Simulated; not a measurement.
# HgF5, PBE with spin-orbit coupling: a self-consistent calculation at fixed positions

Program: an electronic-structure code (development build), plane waves with its own PAW datasets. The cell is a known structure type with other elements put in, then strained and with its atoms displaced. It was generated, and needn't be a real material.

## Input

Lengths are in Å, energies in eV and positions fractional. Keys for the starting density, mixing and convergence are left out.

```yaml
crystal:
  lattice:
    - [-0.058308, -0.018824, 4.357927]
    - [3.024212, -3.060118, 2.148861]
    - [3.160834, 3.138432, -2.237769]
  atoms:
    - { symbol: Hg, position: [0.982382, 0.000393, 0.997274] }
    - { symbol: F, position: [0.475682, 0.00935, 0.002592] }
    - { symbol: F, position: [0.100605, 0.190744, 0.390459] }
    - { symbol: F, position: [0.304476, 0.604286, 0.186592] }
    - { symbol: F, position: [0.900056, 0.795343, 0.60929] }
    - { symbol: F, position: [0.695141, 0.383727, 0.816631] }
kpoints:
  mp_grid: { grid: [5, 4, 4], shift: [0.5, 0.5, 0.5] }
magnetization:
  noncollinear: true
  spin_orbit: true
scf:
  occupations: { method: fermi_dirac }
hamiltonian:
  pseudopotentials: { kind: paw_fr }
  xc: pbe
basis:
  ecutwfc: 420
```

## Result

- Free energy: -17886.0033 eV per cell, -2981.0005 eV per atom (its zero depends on the PAW datasets)
- Energy extrapolated to zero smearing: -17885.9520 eV per cell
- Valence electrons: 55
- k-points at the start of the run: 40
- Spin: spinor wavefunctions, with every site's spin moment under 0.01 μB

Electrons near each atom are the smooth valence density's integral over a sphere (radii in Å: Hg 1.40, F 0.96). The spheres may overlap, only waves up to 11 Å⁻¹ are summed, and the values aren't ionic charges.

| Atom | Electrons |
|---|---|
| Hg 1 | 19.27 |
| F 2 | 6.59 |
| F 3 | 6.60 |
| F 4 | 6.62 |
| F 5 | 6.60 |
| F 6 | 6.67 |

Long-wave Fourier components of the smooth valence density, as its integral over the cell times exp(-iG·r), in electrons:

| h k l | d, Å | Re | Im |
|---|---|---|---|
| 0 0 1 | 4.426 | 16.9 | 0.10 |
| 0 1 0 | 4.316 | 15.8 | -0.58 |
| 1 0 -1 | 3.608 | 13.6 | 0.39 |
| 1 1 -1 | 3.575 | 16.1 | 0.93 |
| 1 0 0 | 3.546 | 13.3 | 0.59 |
| 1 1 0 | 3.516 | 14.3 | 1.17 |
| 0 1 1 | 3.091 | 11.6 | -0.56 |
| 0 1 -1 | 3.089 | 12.0 | -0.78 |
| 1 0 -2 | 2.382 | 9.67 | 0.10 |
| 1 1 -2 | 2.372 | -12.9 | -0.76 |
| 1 -1 -1 | 2.339 | -13.1 | 0.55 |
| 1 0 1 | 2.329 | -13.2 | 0.69 |
| 1 -1 0 | 2.322 | 9.19 | -0.09 |
| 1 1 1 | 2.321 | 8.70 | 0.92 |

This state isn't known to be the ground state.
